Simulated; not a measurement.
# Pb2CoTeO6, PBE: a self-consistent calculation at fixed positions

Program: an electronic-structure code (development build), plane waves with its own PAW datasets. The cell is strained, with displaced atoms. It was generated, and needn't be a real material.

## Input

Lengths are in Å, energies in eV and positions fractional. Keys for the starting density, mixing and convergence are left out.

```yaml
crystal:
  lattice:
    - [-2.859871, 2.710033, 4.084094]
    - [2.756738, -2.845632, 4.107058]
    - [2.989988, 2.975749, -4.180006]
  atoms:
    - { symbol: Pb, position: [0.269424, 0.766237, 0.520771] }
    - { symbol: Pb, position: [0.751544, 0.234536, 0.490021] }
    - { symbol: Co, position: [0.002621, 0.022784, 0.031354] }
    - { symbol: Te, position: [0.525325, 0.508493, 0.024115] }
    - { symbol: O, position: [0.24062, 0.245102, 0.513175] }
    - { symbol: O, position: [0.238679, 0.723751, 0.966488] }
    - { symbol: O, position: [0.741651, 0.727059, 0.484321] }
    - { symbol: O, position: [0.761573, 0.263817, 0.022928] }
    - { symbol: O, position: [0.268924, 0.281474, 0.997826] }
    - { symbol: O, position: [0.726892, 0.753929, 0.990108] }
kpoints:
  mp_grid: { grid: [4, 4, 4], shift: [0.5, 0.0, 0.5] }
magnetization:
  spin_polarized: false
scf:
  occupations: { method: fermi_dirac }
  lower_state_search: "off"
hamiltonian:
  pseudopotentials: { kind: paw }
  xc: pbe
basis:
  ecutwfc: 420
```

## Result

- Free energy: -39316.7484 eV per cell, -3931.6748 eV per atom (its zero depends on the PAW datasets)
- Energy extrapolated to zero smearing: -39316.6707 eV per cell
- Valence electrons: 97
- k-points at the start of the run: 32
- Spin: not polarised

Electrons near each atom are the smooth valence density's integral over a sphere (radii in Å: Pb 1.40, Co 1.39, Te 1.40, O 0.95). The spheres may overlap, only waves up to 11 Å⁻¹ are summed, and the values aren't ionic charges.

| Atom | Electrons |
|---|---|
| Pb 1 | 11.73 |
| Pb 2 | 11.73 |
| Co 3 | 16.62 |
| Te 4 | 15.16 |
| O 5 | 5.61 |
| O 6 | 5.65 |
| O 7 | 5.69 |
| O 8 | 5.75 |
| O 9 | 5.71 |
| O 10 | 5.66 |

Long-wave Fourier components of the smooth valence density, as its integral over the cell times exp(-iG·r), in electrons:

| h k l | d, Å | Re | Im |
|---|---|---|---|
| 1 0 -1 | 4.755 | -1.91 | 2.73 |
| 0 1 -1 | 4.739 | 1.99 | -0.29 |
| 0 1 0 | 4.648 | 1.55 | -1.45 |
| 1 0 0 | 4.597 | 0.96 | 1.63 |
| 0 0 1 | 4.131 | 16.3 | -3.19 |
| 1 1 -1 | 4.093 | 16.9 | 3.32 |
| 1 -1 0 | 3.950 | 16.4 | 3.11 |
| 1 1 -2 | 2.969 | 27.1 | 3.88 |
| 1 -1 -1 | 2.870 | 26.0 | 5.62 |
| 0 2 -1 | 2.851 | 26.4 | 3.00 |
| 1 1 0 | 2.850 | 25.9 | -4.81 |
| 1 -1 1 | 2.840 | 25.7 | -2.78 |
| 2 0 -1 | 2.834 | 25.9 | 0.49 |
| 1 0 -2 | 2.513 | 3.05 | 3.36 |

This state isn't known to be the ground state.
